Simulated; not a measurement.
# BCs2Cl6, PBE: a self-consistent calculation at fixed positions

Program: an electronic-structure code (development build), plane waves with its own PAW datasets. The cell is a known structure type with other elements put in, at an estimated volume. It was generated, and needn't be a real material.

## Input

Lengths are in Å, energies in eV and positions fractional. Keys for the starting density, mixing and convergence are left out.

```yaml
crystal:
  lattice:
    - [0.0, 4.955643, 4.955643]
    - [4.955643, 0.0, 4.955643]
    - [4.955643, 4.955643, 0.0]
  atoms:
    - { symbol: B, position: [0.0, 0.0, 0.0] }
    - { symbol: Cs, position: [0.25, 0.25, 0.25] }
    - { symbol: Cs, position: [0.75, 0.75, 0.75] }
    - { symbol: Cl, position: [0.76, 0.24, 0.24] }
    - { symbol: Cl, position: [0.24, 0.76, 0.24] }
    - { symbol: Cl, position: [0.24, 0.76, 0.76] }
    - { symbol: Cl, position: [0.76, 0.24, 0.76] }
    - { symbol: Cl, position: [0.24, 0.24, 0.76] }
    - { symbol: Cl, position: [0.76, 0.76, 0.24] }
kpoints:
  mp_grid: { grid: [3, 3, 3], shift: [0.0, 0.0, 0.0] }
magnetization:
  spin_polarized: false
scf:
  occupations: { method: methfessel_paxton, width: 0.0766 }
  lower_state_search: "off"
hamiltonian:
  pseudopotentials: { kind: paw }
  xc: pbe
basis:
  ecutwfc: 420
```

## Result

- Free energy: -17981.4560 eV per cell, -1997.9396 eV per atom (its zero depends on the PAW datasets)
- Energy extrapolated to zero smearing: -17981.4554 eV per cell
- Valence electrons: 63
- k-points at the start of the run: 4
- Spin: not polarised

Electrons near each atom are the smooth valence density's integral over a sphere (radii in Å: B 1.15, Cs 1.40, Cl 1.28). The spheres may overlap, only waves up to 11 Å⁻¹ are summed, and the values aren't ionic charges.

| Atom | Electrons |
|---|---|
| B 1 | 1.95 |
| Cs 2 | 6.71 |
| Cs 3 | 6.71 |
| Cl 4 | 6.09 |
| Cl 5 | 6.09 |
| Cl 6 | 6.09 |
| Cl 7 | 6.09 |
| Cl 8 | 6.09 |
| Cl 9 | 6.09 |

Long-wave Fourier components of the smooth valence density, as its integral over the cell times exp(-iG·r), in electrons:

| h k l | d, Å | Re | Im |
|---|---|---|---|
| 0 0 1 | 5.722 | 4.39 | 0.00 |
| 0 1 0 | 5.722 | 4.39 | 0.00 |
| 1 0 0 | 5.722 | 4.39 | 0.00 |
| 1 1 1 | 5.722 | 4.39 | 0.00 |
| 0 1 1 | 4.956 | 1.37 | 0.00 |
| 1 0 1 | 4.956 | 1.37 | 0.00 |
| 1 1 0 | 4.956 | 1.37 | 0.00 |
| 1 2 1 | 3.504 | 0.86 | 0.00 |
| 2 1 1 | 3.504 | 0.86 | 0.00 |
| 0 1 -1 | 3.504 | 0.86 | 0.00 |
| 1 0 -1 | 3.504 | 0.86 | 0.00 |
| 1 1 2 | 3.504 | 0.86 | 0.00 |
| 1 -1 0 | 3.504 | 0.86 | 0.00 |
| 0 1 2 | 2.988 | 0.60 | 0.00 |

This state isn't known to be the ground state.
